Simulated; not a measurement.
# Hf2V4, a composed functional: a self-consistent calculation at fixed positions

Program: an electronic-structure code (development build), plane waves with its own PAW datasets. The cell is strained, with displaced atoms. It was generated, and needn't be a real material.

## Input

Lengths are in Å, energies in eV and positions fractional. Keys for the starting density, mixing and convergence are left out.

```yaml
crystal:
  lattice:
    - [-0.185306, 3.782197, 3.762986]
    - [3.537919, -0.124762, 3.702442]
    - [3.610111, 3.793845, -0.196954]
  atoms:
    - { symbol: Hf, position: [0.918859, 0.033328, 0.964897] }
    - { symbol: Hf, position: [0.235033, 0.280133, 0.254986] }
    - { symbol: V, position: [0.599335, 0.660793, 0.629058] }
    - { symbol: V, position: [0.116016, 0.636551, 0.644073] }
    - { symbol: V, position: [0.685958, 0.63181, 0.116957] }
    - { symbol: V, position: [0.590298, 0.13968, 0.619952] }
kpoints:
  mp_grid: { grid: [4, 4, 4], shift: [0.0, 0.0, 0.0] }
magnetization:
  spin_polarized: false
scf:
  occupations: { method: fermi_dirac }
  lower_state_search: "off"
hamiltonian:
  pseudopotentials: { kind: paw }
  xc:
    exchange: { pbe: { weight: 1.0, kappa: 0.948, mu: 0.1148 } }
    correlation: { pbe: { weight: 1.0, beta: 0.0479 } }
basis:
  ecutwfc: 420
```

## Result

- Free energy: -42697.3452 eV per cell, -7116.2242 eV per atom (its zero depends on the PAW datasets)
- Energy extrapolated to zero smearing: -42697.1742 eV per cell
- Valence electrons: 104
- k-points at the start of the run: 36
- Spin: not polarised

Electrons near each atom are the smooth valence density's integral over a sphere (radii in Å: Hf 1.40, V 1.40). The spheres may overlap, only waves up to 11 Å⁻¹ are summed, and the values aren't ionic charges.

| Atom | Electrons |
|---|---|
| Hf 1 | 24.06 |
| Hf 2 | 23.88 |
| V 3 | 12.31 |
| V 4 | 12.30 |
| V 5 | 12.36 |
| V 6 | 12.28 |

Long-wave Fourier components of the smooth valence density, as its integral over the cell times exp(-iG·r), in electrons:

| h k l | d, Å | Re | Im |
|---|---|---|---|
| 0 0 1 | 4.469 | 6.60 | -0.60 |
| 1 0 0 | 4.458 | 6.98 | 3.65 |
| 0 1 0 | 4.354 | 4.00 | -8.80 |
| 1 1 1 | 4.168 | 4.97 | 19.0 |
| 1 0 1 | 3.847 | 2.56 | 12.0 |
| 1 1 0 | 3.822 | -6.55 | 8.63 |
| 0 1 1 | 3.659 | -3.21 | 4.96 |
| 0 1 -1 | 2.763 | 31.0 | -8.86 |
| 1 0 -1 | 2.740 | 32.3 | 11.4 |
| 1 -1 0 | 2.695 | 26.9 | 12.1 |
| 2 1 1 | 2.663 | 21.5 | 10.7 |
| 1 1 2 | 2.610 | 27.1 | 10.8 |
| 1 2 1 | 2.556 | 28.9 | -2.77 |
| 1 1 -1 | 2.361 | 21.3 | -23.2 |

This state isn't known to be the ground state.
